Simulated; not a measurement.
# GeH2, r2SCAN with spin-orbit coupling: a self-consistent calculation at fixed positions

Program: an electronic-structure code (development build), plane waves with its own PAW datasets. The cell is a known structure type with other elements put in, then strained and with its atoms displaced. It was generated, and needn't be a real material.

## Input

Lengths are in Å, energies in eV and positions fractional. Keys for the starting density, mixing and convergence are left out.

```yaml
crystal:
  lattice:
    - [0.029767, 2.411259, 2.465044]
    - [2.468521, 0.063279, 2.431533]
    - [2.480987, 2.390214, 0.050813]
  atoms:
    - { symbol: Ge, position: [0.054928, 0.027101, 0.923542] }
    - { symbol: H, position: [0.274534, 0.20767, 0.298146] }
    - { symbol: H, position: [0.796047, 0.86155, 0.652193] }
kpoints:
  mp_grid: { grid: [6, 7, 6], shift: [0.5, 0.5, 0.5] }
magnetization:
  noncollinear: true
  spin_orbit: true
scf:
  occupations: { method: fermi_dirac }
hamiltonian:
  pseudopotentials: { kind: paw_fr }
  xc: r2scan
basis:
  ecutwfc: 500
```

## Result

- Free energy: -4329.7038 eV per cell, -1443.2346 eV per atom (its zero depends on the PAW datasets)
- Energy extrapolated to zero smearing: -4329.6919 eV per cell
- Valence electrons: 16
- k-points at the start of the run: 126
- Spin: spinor wavefunctions, with every site's spin moment under 0.01 μB

Electrons near each atom are the smooth valence density's integral over a sphere (radii in Å: Ge 1.40, H 0.66). The spheres may overlap, only waves up to 11 Å⁻¹ are summed, and the values aren't ionic charges.

| Atom | Electrons |
|---|---|
| Ge 1 | 12.74 |
| H 2 | 0.65 |
| H 3 | 0.62 |

Long-wave Fourier components of the smooth valence density, as its integral over the cell times exp(-iG·r), in electrons:

| h k l | d, Å | Re | Im |
|---|---|---|---|
| 1 1 1 | 2.846 | 9.21 | -0.31 |
| 1 0 0 | 2.800 | 8.79 | -3.14 |
| 0 0 1 | 2.766 | 7.56 | 4.11 |
| 0 1 0 | 2.747 | 9.60 | -1.68 |
| 0 1 1 | 2.459 | 6.93 | 2.69 |
| 1 1 0 | 2.422 | 6.42 | -3.74 |
| 1 0 1 | 2.368 | 7.16 | 1.20 |
| 1 2 1 | 1.731 | 6.88 | -1.61 |
| 2 1 1 | 1.724 | 6.59 | -2.73 |
| 1 1 2 | 1.721 | 6.37 | 2.63 |
| 1 0 -1 | 1.720 | 4.88 | -4.88 |
| 1 -1 0 | 1.691 | 6.89 | -1.11 |
| 0 1 -1 | 1.664 | 5.30 | -3.89 |
| 1 2 2 | 1.491 | 5.41 | 1.49 |

This state isn't known to be the ground state.
